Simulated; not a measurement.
# Rb2Cl6Cr2, PBE: a self-consistent calculation at fixed positions

Program: an electronic-structure code (development build), plane waves with its own PAW datasets. The cell is a known structure type with other elements put in, at an estimated volume. It was generated, and needn't be a real material.

## Input

Lengths are in Å, energies in eV and positions fractional. Keys for the starting density, mixing and convergence are left out.

```yaml
crystal:
  lattice:
    - [3.5952203, 6.2271035, 0.0]
    - [-3.5952203, 6.2271035, 0.0]
    - [0.0, 0.0, 5.99368686]
  symmetry: { detect: false, time_reversal: true }
  atoms:
    - { symbol: Rb, position: [0.3333, 0.3334, 0.75] }
    - { symbol: Rb, position: [0.6666, 0.6667, 0.25] }
    - { symbol: Cl, position: [0.15754, 0.15754, 0.25] }
    - { symbol: Cl, position: [0.84246, 0.31508, 0.75] }
    - { symbol: Cl, position: [0.68492, 0.15754, 0.25] }
    - { symbol: Cl, position: [0.84246, 0.84246, 0.75] }
    - { symbol: Cl, position: [0.15754, 0.68492, 0.25] }
    - { symbol: Cl, position: [0.31508, 0.84246, 0.75] }
    - { symbol: Cr, position: [0.0, 0.0, 0.0], spin: 3.0 }
    - { symbol: Cr, position: [0.0, 0.0, 0.5], spin: 3.0 }
kpoints:
  mp_grid: { grid: [3, 3, 3], shift: [0.0, 0.0, 0.0] }
magnetization:
  spin_polarized: true
scf:
  occupations: { method: fermi_dirac }
  lower_state_search: standard
hamiltonian:
  pseudopotentials: { kind: paw }
  xc: pbe
basis:
  ecutwfc: 420
```

## Result

- Free energy: -19780.9376 eV per cell, -1978.0938 eV per atom (its zero depends on the PAW datasets)
- Energy extrapolated to zero smearing: -19780.8112 eV per cell
- Valence electrons: 88
- k-points at the start of the run: 14
- Spin: collinear
- Total spin moment of the cell: about 0.0 μB

Electrons near each atom are the smooth valence density's integral over a sphere (radii in Å: Rb 1.40, Cl 1.28, Cr 1.40). The spheres may overlap, only waves up to 11 Å⁻¹ are summed, and the values aren't ionic charges. The spin moments are the program's own, from other spheres that don't overlap.

| Atom | Electrons | Spin moment, μB |
|---|---|---|
| Rb 1 | 7.43 | 0.00 |
| Rb 2 | 7.43 | 0.00 |
| Cl 3 | 6.26 | 0.00 |
| Cl 4 | 6.26 | 0.00 |
| Cl 5 | 6.26 | 0.00 |
| Cl 6 | 6.26 | 0.00 |
| Cl 7 | 6.26 | 0.00 |
| Cl 8 | 6.26 | 0.00 |
| Cr 9 | 13.15 | 3.31 |
| Cr 10 | 13.15 | -3.31 |

Long-wave Fourier components of the smooth valence density, as its integral over the cell times exp(-iG·r), in electrons:

| h k l | d, Å | Re | Im |
|---|---|---|---|
| 0 1 0 | 6.227 | 26.2 | 0.00 |
| 1 0 0 | 6.227 | 26.2 | 0.00 |
| 1 1 0 | 6.227 | 26.2 | 0.00 |
| 0 1 1 | 4.318 | 2.52 | 0.00 |
| 0 1 -1 | 4.318 | -2.52 | 0.00 |
| 1 0 1 | 4.318 | 2.52 | 0.00 |
| 1 0 -1 | 4.318 | -2.52 | 0.00 |
| 1 1 1 | 4.318 | -2.52 | 0.00 |
| 1 1 -1 | 4.318 | 2.52 | 0.00 |
| 1 -1 0 | 3.595 | 22.3 | 0.01 |
| 1 2 0 | 3.595 | 22.3 | 0.00 |
| 2 1 0 | 3.595 | 22.3 | 0.00 |
| 0 2 0 | 3.114 | 3.85 | 0.00 |
| 2 0 0 | 3.114 | 3.85 | 0.00 |

This state isn't known to be the ground state.
